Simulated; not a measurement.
# S8Re2Bi2, r2SCAN: a self-consistent calculation at fixed positions

Program: an electronic-structure code (development build), plane waves with its own PAW datasets. The cell is a known structure type with other elements put in, then strained and with its atoms displaced. It was generated, and needn't be a real material.

## Input

Lengths are in Å, energies in eV and positions fractional. Keys for the starting density, mixing and convergence are left out.

```yaml
crystal:
  lattice:
    - [4.521414, 0.009539, 0.008206]
    - [2.242179, -8.797203, 0.010634]
    - [-0.011829, 0.004847, -6.526923]
  atoms:
    - { symbol: S, position: [0.170425, 0.620238, 0.513507] }
    - { symbol: S, position: [0.804666, 0.379233, 0.020826] }
    - { symbol: S, position: [0.814068, 0.364724, 0.485696] }
    - { symbol: S, position: [0.192588, 0.620145, 0.982725] }
    - { symbol: Re, position: [0.085558, 0.840768, 0.743615] }
    - { symbol: Re, position: [0.905737, 0.16163, 0.240437] }
    - { symbol: Bi, position: [0.303133, 0.374102, 0.755486] }
    - { symbol: Bi, position: [0.67709, 0.622455, 0.254324] }
    - { symbol: S, position: [0.579156, 0.824058, 0.762592] }
    - { symbol: S, position: [0.415603, 0.184464, 0.261125] }
    - { symbol: S, position: [0.008802, 0.002461, 0.001999] }
    - { symbol: S, position: [0.006555, 0.996021, 0.50481] }
kpoints:
  mp_grid: { grid: [4, 2, 3], shift: [0.5, 0.5, 0.5] }
magnetization:
  spin_polarized: false
scf:
  occupations: { method: fermi_dirac }
  lower_state_search: "off"
hamiltonian:
  pseudopotentials: { kind: paw }
  xc: r2scan
basis:
  ecutwfc: 500
```

## Result

- Free energy: -53830.9176 eV per cell, -4485.9098 eV per atom (its zero depends on the PAW datasets)
- Energy extrapolated to zero smearing: -53830.8394 eV per cell
- Valence electrons: 108
- k-points at the start of the run: 12
- Spin: not polarised

Electrons near each atom are the smooth valence density's integral over a sphere (radii in Å: S 1.32, Re 1.40, Bi 1.40). The spheres may overlap, only waves up to 11 Å⁻¹ are summed, and the values aren't ionic charges.

| Atom | Electrons |
|---|---|
| S 1 | 5.42 |
| S 2 | 5.46 |
| S 3 | 5.44 |
| S 4 | 5.41 |
| Re 5 | 14.23 |
| Re 6 | 14.24 |
| Bi 7 | 12.66 |
| Bi 8 | 12.65 |
| S 9 | 5.59 |
| S 10 | 5.60 |
| S 11 | 5.81 |
| S 12 | 5.79 |

Long-wave Fourier components of the smooth valence density, as its integral over the cell times exp(-iG·r), in electrons:

| h k l | d, Å | Re | Im |
|---|---|---|---|
| 0 1 0 | 8.802 | -4.65 | -0.77 |
| 0 0 1 | 6.527 | 0.36 | -0.05 |
| 0 1 -1 | 5.247 | 13.3 | -1.49 |
| 0 1 1 | 5.239 | -13.7 | -0.09 |
| 0 2 0 | 4.401 | -6.09 | 0.48 |
| 1 0 0 | 4.384 | 17.8 | -0.28 |
| 1 1 0 | 4.375 | 19.4 | -0.14 |
| 0 2 -1 | 3.651 | 40.7 | -0.50 |
| 0 2 1 | 3.646 | -39.6 | 0.01 |
| 1 0 -1 | 3.644 | -26.1 | -1.29 |
| 1 1 -1 | 3.640 | 23.3 | 0.94 |
| 1 0 1 | 3.634 | 25.0 | 1.44 |
| 1 1 1 | 3.627 | -22.4 | -2.04 |
| 1 -1 0 | 3.589 | 11.6 | 0.52 |

This state isn't known to be the ground state.
